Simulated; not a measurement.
# Ag2NiF4, PBE +U: a self-consistent calculation at fixed positions

Program: an electronic-structure code (development build), plane waves with its own PAW datasets. The cell is a known structure type with other elements put in, then strained and with its atoms displaced. It was generated, and needn't be a real material.

## Input

Lengths are in Å, energies in eV and positions fractional. Keys for the starting density, mixing and convergence are left out.

```yaml
crystal:
  lattice:
    - [0.000844, 3.699869, -0.005416]
    - [3.697336, 0.000844, 0.005013]
    - [1.840916, 1.859189, -6.036626]
  atoms:
    - { symbol: Ag, position: [0.393617, 0.346304, 0.310382] }
    - { symbol: Ag, position: [0.651885, 0.602776, 0.731294] }
    - { symbol: Ni, position: [0.982439, 0.995982, 0.012036], spin: -0.7 }
    - { symbol: F, position: [0.507659, 0.982891, 0.991421] }
    - { symbol: F, position: [0.995356, 0.566097, 0.982148] }
    - { symbol: F, position: [0.147444, 0.100891, 0.69135] }
    - { symbol: F, position: [0.852771, 0.78109, 0.308132] }
kpoints:
  mp_grid: { grid: [5, 5, 3], shift: [0.5, 0.5, 0.5] }
magnetization:
  spin_polarized: true
scf:
  occupations: { method: fermi_dirac }
  lower_state_search: "off"
hamiltonian:
  pseudopotentials: { kind: paw }
  xc: pbe
  hubbard:
    projectors: all-electron-ortho-atomic
    sites: [{ species: Ni, l: d, u_eff: 5.8 }]
basis:
  ecutwfc: 420
```

## Result

- Free energy: -24248.4380 eV per cell, -3464.0626 eV per atom (its zero depends on the PAW datasets)
- Valence electrons: 84
- Spin: collinear
- Total spin moment of the cell: about -2.0 μB

Electrons near each atom are the smooth valence density's integral over a sphere (radii in Å: Ag 1.40, Ni 1.38, F 0.96). The spheres may overlap, only waves up to 11 Å⁻¹ are summed, and the values aren't ionic charges. The spin moments are the program's own, from other spheres that don't overlap.

| Atom | Electrons | Spin moment, μB |
|---|---|---|
| Ag 1 | 17.84 | 0.00 |
| Ag 2 | 17.88 | 0.00 |
| Ni 3 | 19.43 | -1.59 |
| F 4 | 6.83 | -0.06 |
| F 5 | 6.90 | -0.07 |
| F 6 | 6.71 | -0.03 |
| F 7 | 6.74 | -0.04 |

Eigenvalues of the Hubbard occupation matrices (spin up; spin down):

- Ni 3 3d: 0.12 0.15 0.99 0.99 1.00; 0.99 0.99 1.00 1.00 1.00

Long-wave Fourier components of the smooth valence density, as its integral over the cell times exp(-iG·r), in electrons:

| h k l | d, Å | Re | Im |
|---|---|---|---|
| 0 0 1 | 6.036 | 16.5 | 0.96 |
| 1 0 1 | 3.540 | 6.13 | 5.34 |
| 0 1 0 | 3.538 | 1.52 | 2.55 |
| 1 0 0 | 3.535 | 2.24 | 4.79 |
| 0 1 1 | 3.533 | 6.24 | 4.06 |
| 0 0 2 | 3.018 | -5.73 | 5.53 |
| 1 0 2 | 2.728 | 23.1 | -8.42 |
| 0 1 -1 | 2.726 | 23.6 | 6.42 |
| 1 0 -1 | 2.720 | 23.2 | 2.25 |
| 0 1 2 | 2.719 | 25.7 | -5.46 |
| 1 1 1 | 2.616 | 34.3 | 2.67 |
| 1 -1 0 | 2.615 | 34.1 | -10.8 |
| 1 -1 1 | 2.403 | -5.21 | 1.70 |
| 1 1 2 | 2.400 | -9.53 | 0.77 |

This state isn't known to be the ground state.
